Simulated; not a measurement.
# Mn2Cr4O8, PBE: a self-consistent calculation at fixed positions

Program: an electronic-structure code (development build), plane waves with its own PAW datasets. The cell is a slab in vacuum. It was generated, and needn't be a real material.

## Input

Lengths are in Å, energies in eV and positions fractional. Keys for the starting density, mixing and convergence are left out.

```yaml
crystal:
  lattice:
    - [5.953366, 0.0, 0.0]
    - [-2.891107, -5.161361, 0.0]
    - [0.0, 0.0, 12.061917]
  atoms:
    - { symbol: Mn, position: [0.86405, 0.185763, 0.20054] }
    - { symbol: Mn, position: [0.511822, 0.525353, 0.295558] }
    - { symbol: Cr, position: [0.841859, 0.645641, 0.047196] }
    - { symbol: Cr, position: [0.333484, 0.674567, 0.040956] }
    - { symbol: Cr, position: [0.332701, 0.167047, 0.041998] }
    - { symbol: Cr, position: [0.184615, 0.85072, 0.246755] }
    - { symbol: O, position: [0.880286, 0.703759, 0.357101] }
    - { symbol: O, position: [0.040018, 0.991208, 0.14007] }
    - { symbol: O, position: [0.323011, 0.141608, 0.352635] }
    - { symbol: O, position: [0.86523, 0.202185, 0.368013] }
    - { symbol: O, position: [0.316033, 0.700891, 0.359288] }
    - { symbol: O, position: [0.489851, 0.007551, 0.143788] }
    - { symbol: O, position: [0.507931, 0.499419, 0.136376] }
    - { symbol: O, position: [0.03405, 0.537786, 0.141333] }
kpoints:
  mp_grid: { grid: [4, 4, 1], shift: [0.0, 0.0, 0.0] }
magnetization:
  spin_polarized: false
scf:
  occupations: { method: fermi_dirac }
  lower_state_search: "off"
hamiltonian:
  pseudopotentials: { kind: paw }
  xc: pbe
basis:
  ecutwfc: 420
```

## Result

- Free energy: -25830.4212 eV per cell, -1845.0301 eV per atom (its zero depends on the PAW datasets)
- Energy extrapolated to zero smearing: -25829.9648 eV per cell
- Valence electrons: 134
- k-points at the start of the run: 10
- Spin: not polarised

Electrons near each atom are the smooth valence density's integral over a sphere (radii in Å: Mn 1.40, Cr 1.40, O 0.95). The spheres may overlap, only waves up to 11 Å⁻¹ are summed, and the values aren't ionic charges.

| Atom | Electrons |
|---|---|
| Mn 1 | 14.48 |
| Mn 2 | 14.39 |
| Cr 3 | 13.34 |
| Cr 4 | 13.22 |
| Cr 5 | 13.37 |
| Cr 6 | 13.92 |
| O 7 | 5.38 |
| O 8 | 5.69 |
| O 9 | 5.40 |
| O 10 | 5.25 |
| O 11 | 5.41 |
| O 12 | 5.63 |
| O 13 | 5.64 |
| O 14 | 5.71 |

Long-wave Fourier components of the smooth valence density, as the integral over the cell of the density times exp(-iG·r), in electrons:

| h k l | d, Å | Re | Im |
|---|---|---|---|
| 0 0 1 | 12.062 | 39.4 | -88.7 |
| 0 0 2 | 6.031 | -11.1 | -20.3 |
| 1 0 0 | 5.194 | -2.21 | -15.5 |
| 0 1 0 | 5.161 | -5.34 | 11.7 |
| 1 -1 0 | 5.120 | 2.19 | -13.3 |
| 1 0 1 | 4.771 | -7.99 | -9.61 |
| 1 0 -1 | 4.771 | 5.51 | -7.15 |
| 0 1 1 | 4.745 | 2.28 | 6.12 |
| 0 1 -1 | 4.745 | -7.09 | 4.91 |
| 1 -1 1 | 4.713 | -5.39 | -9.03 |
| 1 -1 -1 | 4.713 | 4.63 | -8.69 |
| 0 0 3 | 4.021 | 21.0 | -17.5 |
| 1 0 2 | 3.936 | -5.83 | -11.2 |
| 1 0 -2 | 3.936 | -4.59 | 0.38 |

This state isn't known to be the ground state. Spin polarisation was switched off, and a magnetic state may lie much lower.
